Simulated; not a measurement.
# OK2, PBE: a self-consistent calculation at fixed positions

Program: an electronic-structure code (development build), plane waves with its own PAW datasets. The cell is a known structure type with other elements put in, at an estimated volume. It was generated, and needn't be a real material.

## Input

Lengths are in Å, energies in eV and positions fractional. Keys for the starting density, mixing and convergence are left out.

```yaml
crystal:
  lattice:
    - [0.0, 3.294273, 3.294273]
    - [3.294273, 0.0, 3.294273]
    - [3.294273, 3.294273, 0.0]
  atoms:
    - { symbol: O, position: [0.0, 0.0, 0.0] }
    - { symbol: K, position: [0.25, 0.25, 0.25] }
    - { symbol: K, position: [0.75, 0.75, 0.75] }
kpoints:
  mp_grid: { grid: [5, 5, 5], shift: [0.0, 0.0, 0.0] }
magnetization:
  spin_polarized: false
scf:
  occupations: { method: fermi_dirac }
  lower_state_search: "off"
hamiltonian:
  pseudopotentials: { kind: paw }
  xc: pbe
basis:
  ecutwfc: 420
```

## Result

- Free energy: -3643.5577 eV per cell, -1214.5192 eV per atom (its zero depends on the PAW datasets)
- Energy extrapolated to zero smearing: -3643.5577 eV per cell
- Valence electrons: 24
- k-points at the start of the run: 10
- Spin: not polarised

Electrons near each atom are the smooth valence density's integral over a sphere (radii in Å: O 0.95, K 1.40). The spheres may overlap, only waves up to 11 Å⁻¹ are summed, and the values aren't ionic charges.

| Atom | Electrons |
|---|---|
| O 1 | 5.49 |
| K 2 | 7.88 |
| K 3 | 7.88 |

Long-wave Fourier components of the smooth valence density, as its integral over the cell times exp(-iG·r), in electrons:

| h k l | d, Å | Re | Im |
|---|---|---|---|
| 0 0 1 | 3.804 | 5.40 | 0.00 |
| 0 1 0 | 3.804 | 5.40 | 0.00 |
| 1 0 0 | 3.804 | 5.40 | 0.00 |
| 1 1 1 | 3.804 | 5.40 | 0.00 |
| 0 1 1 | 3.294 | -6.07 | 0.00 |
| 1 0 1 | 3.294 | -6.07 | 0.00 |
| 1 1 0 | 3.294 | -6.07 | 0.00 |
| 1 2 1 | 2.329 | 11.1 | 0.00 |
| 2 1 1 | 2.329 | 11.1 | 0.00 |
| 0 1 -1 | 2.329 | 11.1 | 0.00 |
| 1 0 -1 | 2.329 | 11.1 | 0.00 |
| 1 1 2 | 2.329 | 11.1 | 0.00 |
| 1 -1 0 | 2.329 | 11.1 | 0.00 |
| 0 1 2 | 1.986 | 2.86 | 0.00 |

This state isn't known to be the ground state.
